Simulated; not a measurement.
# O8H4P2Cs2, a composed functional: a self-consistent calculation at fixed positions

Program: an electronic-structure code (development build), plane waves with its own PAW datasets. The cell is a slab in vacuum. It was generated, and needn't be a real material.

## Input

Lengths are in Å, energies in eV and positions fractional. Keys for the starting density, mixing and convergence are left out.

```yaml
crystal:
  lattice:
    - [6.353399, 0.0, 0.0]
    - [0.087653, -7.907323, 0.0]
    - [0.0, 0.0, 20.95134435]
  atoms:
    - { symbol: O, position: [0.745697, 0.401722, 0.48858537] }
    - { symbol: O, position: [0.250872, 0.747883, 0.47815389] }
    - { symbol: H, position: [0.740032, 0.490868, 0.55802692] }
    - { symbol: H, position: [0.254375, 0.65952, 0.40570189] }
    - { symbol: P, position: [0.743046, 0.275509, 0.43980882] }
    - { symbol: P, position: [0.255718, 0.872371, 0.52997415] }
    - { symbol: O, position: [0.74479, 0.567573, 0.58985148] }
    - { symbol: O, position: [0.25049, 0.784055, 0.59429811] }
    - { symbol: H, position: [0.501932, 0.071173, 0.48377276] }
    - { symbol: H, position: [0.997511, 0.070654, 0.48363413] }
    - { symbol: O, position: [0.554456, 0.166554, 0.4357265] }
    - { symbol: O, position: [0.054111, 0.980069, 0.53094067] }
    - { symbol: O, position: [0.446002, 0.989213, 0.52711675] }
    - { symbol: O, position: [0.939984, 0.166871, 0.43797449] }
    - { symbol: Cs, position: [0.25919, 0.387998, 0.54079767] }
    - { symbol: Cs, position: [0.746502, 0.756703, 0.42560444] }
kpoints:
  mp_grid: { grid: [3, 3, 1], shift: [0.5, 0.5, 0.0] }
magnetization:
  spin_polarized: false
scf:
  occupations: { method: fermi_dirac, width: 0.0341 }
  lower_state_search: "off"
hamiltonian:
  pseudopotentials: { kind: paw }
  xc:
    exchange: { pbe: { weight: 1.0, kappa: 1.025, mu: 0.2761 } }
    correlation: { pbe: { weight: 1.0, beta: 0.061 } }
efield:
  axis: 3
  dipole_correction: true
basis:
  ecutwfc: 420
```

## Result

- Free energy: -17647.4581 eV per cell, -1102.9661 eV per atom (its zero depends on the PAW datasets)
- Energy extrapolated to zero smearing: -17647.4155 eV per cell
- Valence electrons: 80
- k-points at the start of the run: 5
- Spin: not polarised

Electrons near each atom are the smooth valence density's integral over a sphere (radii in Å: O 0.95, H 0.66, P 1.39, Cs 1.40). The spheres may overlap, only waves up to 11 Å⁻¹ are summed, and the values aren't ionic charges.

| Atom | Electrons |
|---|---|
| O 1 | 5.96 |
| O 2 | 5.89 |
| H 3 | 1.28 |
| H 4 | 0.46 |
| P 5 | 9.30 |
| P 6 | 10.35 |
| O 7 | 5.66 |
| O 8 | 5.75 |
| H 9 | 0.77 |
| H 10 | 0.70 |
| O 11 | 5.94 |
| O 12 | 5.90 |
| O 13 | 5.96 |
| O 14 | 5.92 |
| Cs 15 | 6.69 |
| Cs 16 | 6.68 |

Long-wave Fourier components of the smooth valence density, as its integral over the cell times exp(-iG·r), in electrons:

| h k l | d, Å | Re | Im |
|---|---|---|---|
| 0 0 1 | 20.951 | -73.9 | 0.06 |
| 0 0 2 | 10.476 | 57.5 | 0.20 |
| 0 1 0 | 7.907 | 5.64 | 3.24 |
| 0 1 1 | 7.398 | -11.3 | -4.96 |
| 0 1 -1 | 7.398 | -0.47 | 0.91 |
| 0 0 3 | 6.984 | -36.0 | -0.97 |
| 1 0 0 | 6.353 | -1.34 | 0.17 |
| 0 1 2 | 6.311 | 15.8 | 3.77 |
| 0 1 -2 | 6.311 | -2.90 | -5.70 |
| 1 0 1 | 6.080 | 8.87 | 0.67 |
| 1 0 -1 | 6.080 | -6.42 | 0.40 |
| 1 0 2 | 5.432 | -14.4 | -2.61 |
| 1 0 -2 | 5.432 | 12.5 | -2.16 |
| 0 0 4 | 5.238 | 15.2 | 2.14 |

This state isn't known to be the ground state.
